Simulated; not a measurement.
# O10Sr2CsTa3, r2SCAN: a self-consistent calculation at fixed positions

Program: an electronic-structure code (development build), plane waves with its own PAW datasets. The cell is strained, with displaced atoms. It was generated, and needn't be a real material.

## Input

Lengths are in Å, energies in eV and positions fractional. Keys for the starting density, mixing and convergence are left out.

```yaml
crystal:
  lattice:
    - [3.99031142, 0.01658049, -0.08397507]
    - [0.01658049, 3.84044148, 0.05128224]
    - [-0.33460587, 0.20433848, 15.23658324]
  atoms:
    - { symbol: O, position: [0.99458777, 0.49568781, 0.25399631] }
    - { symbol: O, position: [0.48804885, 0.00257887, 0.26117949] }
    - { symbol: O, position: [0.00170223, 0.48986195, 0.74316101] }
    - { symbol: O, position: [0.4846331, 0.98402379, 0.74751604] }
    - { symbol: Sr, position: [0.5019229, 0.5103224, 0.14771792] }
    - { symbol: Sr, position: [0.48861085, 0.50011142, 0.85674541] }
    - { symbol: O, position: [0.97978016, 0.00042876, 0.3955679] }
    - { symbol: O, position: [0.99488403, 0.97778933, 0.60165072] }
    - { symbol: Cs, position: [0.49195412, 0.50085174, 0.49790626] }
    - { symbol: Ta, position: [0.00869112, 0.0074658, 0.2801396] }
    - { symbol: Ta, position: [0.98209432, 0.00680953, 0.71094473] }
    - { symbol: O, position: [0.0012791, 0.99596448, 0.12760437] }
    - { symbol: O, position: [0.99475762, 0.0052214, 0.87620719] }
    - { symbol: O, position: [0.98508558, 0.5006344, 0.99847508] }
    - { symbol: O, position: [0.47192879, 0.00029622, 0.00341999] }
    - { symbol: Ta, position: [0.98394741, 0.98988794, 0.9999102] }
kpoints:
  mp_grid: { grid: [5, 5, 2], shift: [0.5, 0.5, 0.0] }
magnetization:
  spin_polarized: false
scf:
  occupations: { method: fermi_dirac }
  lower_state_search: "off"
hamiltonian:
  pseudopotentials: { kind: paw }
  xc: r2scan
basis:
  ecutwfc: 500
```

## Result

- Free energy: -48339.0430 eV per cell, -3021.1902 eV per atom (its zero depends on the PAW datasets)
- Energy extrapolated to zero smearing: -48339.0430 eV per cell
- Valence electrons: 128
- k-points at the start of the run: 26
- Spin: not polarised

Electrons near each atom are the smooth valence density's integral over a sphere (radii in Å: O 0.95, Sr 1.40, Cs 1.40, Ta 1.40). The spheres may overlap, only waves up to 11 Å⁻¹ are summed, and the values aren't ionic charges.

| Atom | Electrons |
|---|---|
| O 1 | 5.89 |
| O 2 | 5.83 |
| O 3 | 5.85 |
| O 4 | 5.78 |
| Sr 5 | 8.07 |
| Sr 6 | 8.06 |
| O 7 | 5.78 |
| O 8 | 5.89 |
| Cs 9 | 6.69 |
| Ta 10 | 12.18 |
| Ta 11 | 12.27 |
| O 12 | 5.80 |
| O 13 | 5.80 |
| O 14 | 5.91 |
| O 15 | 5.84 |
| Ta 16 | 12.32 |

Long-wave Fourier components of the smooth valence density, as the integral over the cell of the density times exp(-iG·r), in electrons:

| h k l | d, Å | Re | Im |
|---|---|---|---|
| 0 0 1 | 15.222 | 20.2 | -0.68 |
| 0 0 2 | 7.611 | -14.6 | -0.40 |
| 0 0 3 | 5.074 | 11.8 | 1.36 |
| 1 0 0 | 3.987 | 29.0 | 0.46 |
| 1 0 -1 | 3.899 | 1.48 | -0.30 |
| 0 1 0 | 3.839 | 28.5 | 0.84 |
| 1 0 1 | 3.817 | 0.53 | -0.24 |
| 0 0 4 | 3.805 | 23.8 | 1.21 |
| 0 1 1 | 3.747 | 0.34 | -0.01 |
| 0 1 -1 | 3.699 | 1.05 | 0.61 |
| 1 0 -2 | 3.596 | -4.98 | 2.14 |
| 1 0 2 | 3.471 | -4.16 | -0.47 |
| 0 1 2 | 3.466 | -3.12 | 0.85 |
| 0 1 -2 | 3.391 | -5.56 | 1.62 |

This state isn't known to be the ground state.
